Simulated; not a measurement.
# TlHgN3O6, a composed functional: a self-consistent calculation at fixed positions

Program: an electronic-structure code (development build), plane waves with its own PAW datasets. The cell is strained, with displaced atoms. It was generated, and needn't be a real material.

## Input

Lengths are in Å, energies in eV and positions fractional. Keys for the starting density, mixing and convergence are left out.

```yaml
crystal:
  lattice:
    - [5.239635, 0.04462, 0.009691]
    - [0.04462, 5.289255, 0.040779]
    - [0.009691, 0.040779, 5.227691]
  atoms:
    - { symbol: Tl, position: [0.990553, 0.996685, 0.014992] }
    - { symbol: Hg, position: [0.492085, 0.500212, 0.488439] }
    - { symbol: "N", position: [0.007258, 0.501773, 0.493292] }
    - { symbol: "N", position: [0.493414, 0.004824, 0.50944] }
    - { symbol: "N", position: [0.497312, 0.500124, 0.99416] }
    - { symbol: O, position: [0.004427, 0.242631, 0.506121] }
    - { symbol: O, position: [0.996804, 0.763131, 0.504657] }
    - { symbol: O, position: [0.512813, 0.98976, 0.236317] }
    - { symbol: O, position: [0.514568, 0.990143, 0.757626] }
    - { symbol: O, position: [0.232661, 0.513684, 0.003764] }
    - { symbol: O, position: [0.759269, 0.500884, 0.997117] }
kpoints:
  mp_grid: { grid: [4, 4, 4], shift: [0.0, 0.0, 0.5] }
magnetization:
  spin_polarized: false
scf:
  occupations: { method: fermi_dirac }
  lower_state_search: "off"
hamiltonian:
  pseudopotentials: { kind: paw }
  xc: { exchange: r2scan, correlation: pbesol }
basis:
  ecutwfc: 500
```

## Result

- Free energy: -29864.7150 eV per cell, -2714.9741 eV per atom (its zero depends on the PAW datasets)
- Energy extrapolated to zero smearing: -29864.5285 eV per cell
- Valence electrons: 84
- k-points at the start of the run: 32
- Spin: not polarised

Electrons near each atom are the smooth valence density's integral over a sphere (radii in Å: Tl 1.40, Hg 1.40, N 1.02, O 0.95). The spheres may overlap, only waves up to 11 Å⁻¹ are summed, and the values aren't ionic charges.

| Atom | Electrons |
|---|---|
| Tl 1 | 11.11 |
| Hg 2 | 18.51 |
| N 3 | 5.20 |
| N 4 | 5.28 |
| N 5 | 5.19 |
| O 6 | 5.63 |
| O 7 | 5.62 |
| O 8 | 5.56 |
| O 9 | 5.75 |
| O 10 | 5.60 |
| O 11 | 5.63 |

Long-wave Fourier components of the smooth valence density, as its integral over the cell times exp(-iG·r), in electrons:

| h k l | d, Å | Re | Im |
|---|---|---|---|
| 0 1 0 | 5.288 | -10.2 | 1.28 |
| 1 0 0 | 5.239 | -9.89 | 0.18 |
| 0 0 1 | 5.227 | -10.1 | -1.64 |
| 1 1 0 | 3.754 | 9.63 | 1.86 |
| 0 1 1 | 3.747 | 9.78 | 1.30 |
| 1 0 1 | 3.707 | 9.41 | 1.72 |
| 1 0 -1 | 3.694 | 9.91 | 1.58 |
| 1 -1 0 | 3.691 | 9.38 | 2.25 |
| 0 1 -1 | 3.689 | 9.46 | 0.20 |
| 1 1 1 | 3.069 | 2.67 | -1.56 |
| 1 1 -1 | 3.030 | 2.08 | 1.29 |
| 1 -1 -1 | 3.027 | 1.03 | 1.24 |
| 1 -1 1 | 3.003 | 1.40 | -1.49 |
| 0 2 0 | 2.644 | 33.0 | 0.51 |

This state isn't known to be the ground state.
